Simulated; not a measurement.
# BaGe2Mn2, HSE06: a self-consistent calculation at fixed positions

Program: an electronic-structure code (development build), plane waves with its own PAW datasets. The cell is a known structure type with other elements put in, at an estimated volume. It was generated, and needn't be a real material.

## Input

Lengths are in Å, energies in eV and positions fractional. Keys for the starting density, mixing and convergence are left out.

```yaml
crystal:
  lattice:
    - [0.0, 4.07948, 0.0]
    - [4.07948, 0.0, 0.0]
    - [2.03974, 2.03974, -6.599218]
  atoms:
    - { symbol: Ba, position: [0.0, 0.0, 0.0] }
    - { symbol: Ge, position: [0.357, 0.357, 0.286] }
    - { symbol: Ge, position: [0.643, 0.643, 0.714] }
    - { symbol: Mn, position: [0.75, 0.25, 0.5], spin: 4.5 }
    - { symbol: Mn, position: [0.25, 0.75, 0.5], spin: 4.5 }
kpoints:
  mp_grid: { grid: [5, 5, 3], shift: [0, 0, 0] }
magnetization:
  spin_polarized: true
scf:
  occupations: { method: fermi_dirac }
hamiltonian:
  pseudopotentials: { kind: paw }
  xc: hse06
basis:
  ecutwfc: 420
```

## Result

- Free energy: -22343.5817 eV per cell, -4468.7163 eV per atom (its zero depends on the PAW datasets)
- Energy extrapolated to zero smearing: -22343.5572 eV per cell
- Valence electrons: 68
- k-points at the start of the run: 24
- Spin: collinear
- Total spin moment of the cell: about 7.9 μB

Electrons near each atom are the smooth valence density's integral over a sphere (radii in Å: Ba 1.40, Ge 1.40, Mn 1.40). The spheres may overlap, only waves up to 11 Å⁻¹ are summed, and the values aren't ionic charges. The spin moments are the program's own, from other spheres that don't overlap.

| Atom | Electrons | Spin moment, μB |
|---|---|---|
| Ba 1 | 7.32 | 0.01 |
| Ge 2 | 13.19 | -0.20 |
| Ge 3 | 13.19 | -0.20 |
| Mn 4 | 14.33 | 3.97 |
| Mn 5 | 14.33 | 3.97 |

Long-wave Fourier components of the smooth valence density, as its integral over the cell times exp(-iG·r), in electrons:

| h k l | d, Å | Re | Im |
|---|---|---|---|
| 0 0 1 | 6.599 | -25.5 | 0.00 |
| 0 1 0 | 3.897 | -8.78 | 0.00 |
| 0 1 1 | 3.897 | -8.79 | 0.00 |
| 1 0 0 | 3.897 | -8.78 | 0.00 |
| 1 0 1 | 3.897 | -8.79 | 0.00 |
| 0 0 2 | 3.300 | 7.25 | 0.00 |
| 0 1 2 | 2.991 | 20.9 | 0.00 |
| 0 1 -1 | 2.991 | 20.9 | 0.00 |
| 1 0 2 | 2.991 | 20.9 | 0.00 |
| 1 0 -1 | 2.991 | 20.9 | 0.00 |
| 1 1 1 | 2.885 | 2.01 | 0.00 |
| 1 -1 0 | 2.885 | 2.01 | 0.00 |
| 1 1 0 | 2.643 | 17.6 | 0.00 |
| 1 1 2 | 2.643 | 17.6 | 0.00 |

This state isn't known to be the ground state.
